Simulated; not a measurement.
# La2Ni2O6, PBE +U: a self-consistent calculation at fixed positions

Program: an electronic-structure code (development build), plane waves with its own PAW datasets. The cell matches entry 1000310 of the Crystallography Open Database, at 1.022 times its volume per atom.

## Input

Lengths are in Å, energies in eV and positions fractional. Keys for the starting density, mixing and convergence are left out.

```yaml
crystal:
  lattice:
    - [2.748604, 1.58691, 4.414115]
    - [-2.748604, 1.58691, 4.414115]
    - [0.0, -3.173811, 4.414115]
  atoms:
    - { symbol: La, position: [0.25, 0.25, 0.25], spin: 0.6 }
    - { symbol: La, position: [0.75, 0.75, 0.75], spin: 0.6 }
    - { symbol: Ni, position: [0.0, 0.0, 0.0], spin: 4.0 }
    - { symbol: Ni, position: [0.5, 0.5, 0.5], spin: -4.0 }
    - { symbol: O, position: [0.7956, 0.7044, 0.25], spin: 0.6 }
    - { symbol: O, position: [0.25, 0.7956, 0.7044], spin: 0.6 }
    - { symbol: O, position: [0.7044, 0.25, 0.7956], spin: 0.6 }
    - { symbol: O, position: [0.2044, 0.2956, 0.75], spin: 0.6 }
    - { symbol: O, position: [0.75, 0.2044, 0.2956], spin: 0.6 }
    - { symbol: O, position: [0.2956, 0.75, 0.2044], spin: 0.6 }
kpoints:
  mp_grid: { grid: [4, 4, 4], shift: [0.0, 0.0, 0.0] }
magnetization:
  spin_polarized: true
scf:
  occupations: { method: fermi_dirac }
hamiltonian:
  pseudopotentials: { kind: paw }
  xc: pbe
  hubbard:
    projectors: all-electron-ortho-atomic
    sites: [{ species: Ni, l: d, u_eff: 5.58 }]
    double_counting: amf
basis:
  ecutwfc: 420
```

## Result

- Free energy: -27594.1786 eV per cell, -2759.4179 eV per atom (its zero depends on the PAW datasets)
- Energy extrapolated to zero smearing: -27594.1495 eV per cell
- Valence electrons: 94
- k-points at the start of the run: 14
- Spin: collinear
- Total spin moment of the cell: about -2.0 μB

Electrons near each atom are the smooth valence density's integral over a sphere (radii in Å: La 1.40, Ni 1.38, O 0.95). The spheres may overlap, only waves up to 11 Å⁻¹ are summed, and the values aren't ionic charges. The spin moments are the program's own, from other spheres that don't overlap.

| Atom | Electrons | Spin moment, μB |
|---|---|---|
| La 1 | 8.14 | 0.00 |
| La 2 | 8.14 | 0.00 |
| Ni 3 | 18.37 | -1.16 |
| Ni 4 | 18.37 | -1.15 |
| O 5 | 5.69 | 0.07 |
| O 6 | 5.69 | 0.07 |
| O 7 | 5.69 | 0.07 |
| O 8 | 5.69 | 0.07 |
| O 9 | 5.69 | 0.07 |
| O 10 | 5.69 | 0.07 |

Long-wave Fourier components of the smooth valence density, as its integral over the cell times exp(-iG·r), in electrons:

| h k l | d, Å | Re | Im |
|---|---|---|---|
| 1 1 0 | 3.865 | 27.4 | 0.00 |
| 0 1 1 | 3.865 | 27.4 | 0.00 |
| 1 0 1 | 3.865 | 27.4 | 0.00 |
| 0 1 -1 | 2.749 | 23.2 | 0.00 |
| 1 0 -1 | 2.749 | 23.2 | 0.00 |
| 1 -1 0 | 2.749 | 23.2 | 0.00 |
| 1 2 1 | 2.718 | 24.4 | 0.00 |
| 2 1 1 | 2.718 | 24.4 | 0.00 |
| 1 1 2 | 2.718 | 24.4 | 0.00 |
| 0 2 1 | 2.333 | -8.14 | 0.00 |
| 1 2 0 | 2.333 | 8.14 | 0.00 |
| 2 0 1 | 2.333 | 8.14 | 0.00 |
| 2 1 0 | 2.333 | -8.14 | 0.00 |
| 0 1 2 | 2.333 | 8.14 | 0.00 |

This state isn't known to be the ground state.
